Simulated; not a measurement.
# GaRe2, PBE0: a self-consistent calculation at fixed positions

Program: an electronic-structure code (development build), plane waves with its own PAW datasets. The cell is a known structure type with other elements put in, at an estimated volume. It was generated, and needn't be a real material.

## Input

Lengths are in Å, energies in eV and positions fractional. Keys for the starting density, mixing and convergence are left out.

```yaml
crystal:
  lattice:
    - [0.0, 2.787679, 2.787679]
    - [2.787679, 0.0, 2.787679]
    - [2.787679, 2.787679, 0.0]
  atoms:
    - { symbol: Ga, position: [0.0, 0.0, 0.0] }
    - { symbol: Re, position: [0.25, 0.25, 0.25] }
    - { symbol: Re, position: [0.75, 0.75, 0.75] }
kpoints:
  mp_grid: { grid: [3, 3, 3], shift: [0, 0, 0] }
magnetization:
  spin_polarized: false
scf:
  occupations: { method: gaussian, width: 0.1009 }
hamiltonian:
  pseudopotentials: { kind: paw }
  xc: pbe0
basis:
  ecutwfc: 420
```

## Result

The hybrid ran on the mesh above. Its free energy and density were then corrected to a 6×6×6 mesh, by adding the change that a PBE run showed between the two meshes.

- Free energy: -25512.1135 eV per cell, -8504.0378 eV per atom (its zero depends on the PAW datasets)
- Valence electrons: 43
- k-points at the start of the run: 4
- Spin: not polarised

Electrons near each atom are the smooth valence density's integral over a sphere (radii in Å: Ga 1.40, Re 1.40). The spheres may overlap, only waves up to 11 Å⁻¹ are summed, and the values aren't ionic charges.

| Atom | Electrons |
|---|---|
| Ga 1 | 13.67 |
| Re 2 | 13.97 |
| Re 3 | 13.97 |

Long-wave Fourier components of the smooth valence density, as its integral over the cell times exp(-iG·r), in electrons:

| h k l | d, Å | Re | Im |
|---|---|---|---|
| 0 0 1 | 3.219 | 9.46 | 0.00 |
| 0 1 0 | 3.219 | 9.46 | 0.00 |
| 1 0 0 | 3.219 | 9.46 | 0.00 |
| 1 1 1 | 3.219 | 9.46 | 0.00 |
| 0 1 1 | 2.788 | -6.31 | 0.00 |
| 1 0 1 | 2.788 | -6.31 | 0.00 |
| 1 1 0 | 2.788 | -6.31 | 0.00 |
| 1 2 1 | 1.971 | 15.6 | 0.00 |
| 2 1 1 | 1.971 | 15.6 | 0.00 |
| 0 1 -1 | 1.971 | 15.6 | 0.00 |
| 1 0 -1 | 1.971 | 15.6 | 0.00 |
| 1 1 2 | 1.971 | 15.6 | 0.00 |
| 1 -1 0 | 1.971 | 15.6 | 0.00 |
| 0 1 2 | 1.681 | 5.86 | 0.00 |

A later search on this cell and these settings reached a state 32 meV per atom lower, so the state above isn't the ground state.
